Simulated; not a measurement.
# Cu4Ge4Er2, PBE: a self-consistent calculation at fixed positions

Program: an electronic-structure code (development build), plane waves with its own PAW datasets. The cell is a crystal's, with a point defect. It was generated, and needn't be a real material.

## Input

Lengths are in Å, energies in eV and positions fractional. Keys for the starting density, mixing and convergence are left out.

```yaml
crystal:
  lattice:
    - [-0.019488, 0.001887, 4.219714]
    - [0.017183, -6.720449, -0.003002]
    - [7.020097, 3.341345, -2.140712]
  atoms:
    - { symbol: Cu, position: [0.342325, 0.15511, 0.635185] }
    - { symbol: Cu, position: [0.698939, 0.80155, 0.316919] }
    - { symbol: Cu, position: [0.290758, 0.508394, 0.668086] }
    - { symbol: Cu, position: [0.653583, 0.51224, 0.359061] }
    - { symbol: Ge, position: [0.432033, 0.803741, 0.970549] }
    - { symbol: Ge, position: [0.522295, 0.199782, 0.023393] }
    - { symbol: Ge, position: [0.258327, 0.707218, 0.414838] }
    - { symbol: Ge, position: [0.771396, 0.299117, 0.578921] }
    - { symbol: Er, position: [0.154426, 0.137544, 0.247299] }
    - { symbol: Er, position: [0.873617, 0.864999, 0.726226] }
kpoints:
  mp_grid: { grid: [5, 3, 3], shift: [0.0, 0.5, 0.5] }
magnetization:
  spin_polarized: false
scf:
  occupations: { method: fermi_dirac }
  lower_state_search: "off"
hamiltonian:
  pseudopotentials: { kind: paw }
  xc: pbe
basis:
  ecutwfc: 420
```

## Result

- Free energy: -67853.4083 eV per cell, -6785.3408 eV per atom (its zero depends on the PAW datasets)
- Energy extrapolated to zero smearing: -67852.8327 eV per cell
- Valence electrons: 176
- k-points at the start of the run: 23
- Spin: not polarised

Electrons near each atom are the smooth valence density's integral over a sphere (radii in Å: Cu 1.40, Ge 1.40, Er 1.40). The spheres may overlap, only waves up to 11 Å⁻¹ are summed, and the values aren't ionic charges.

| Atom | Electrons |
|---|---|
| Cu 1 | 18.62 |
| Cu 2 | 18.74 |
| Cu 3 | 18.76 |
| Cu 4 | 19.09 |
| Ge 5 | 12.99 |
| Ge 6 | 12.89 |
| Ge 7 | 13.17 |
| Ge 8 | 13.06 |
| Er 9 | 19.99 |
| Er 10 | 20.03 |

Long-wave Fourier components of the smooth valence density, as its integral over the cell times exp(-iG·r), in electrons:

| h k l | d, Å | Re | Im |
|---|---|---|---|
| 0 0 1 | 7.019 | -39.0 | -1.35 |
| 0 1 0 | 6.074 | 6.64 | 4.28 |
| 0 1 -1 | 6.050 | 18.2 | -1.75 |
| 1 0 -1 | 4.051 | -19.8 | -7.80 |
| 1 0 0 | 4.031 | -26.1 | -5.61 |
| 0 1 1 | 3.849 | 26.7 | -0.11 |
| 0 1 -2 | 3.831 | 35.3 | 0.77 |
| 1 -1 0 | 3.575 | 31.0 | -4.82 |
| 1 1 -1 | 3.572 | 38.9 | -2.68 |
| 0 0 2 | 3.509 | -23.8 | -5.96 |
| 0 2 -1 | 3.360 | 10.6 | -4.25 |
| 1 -1 -1 | 3.199 | -8.39 | 14.6 |
| 1 1 -2 | 3.190 | -7.80 | -15.3 |
| 1 1 0 | 3.177 | -4.97 | -0.62 |

This state isn't known to be the ground state.
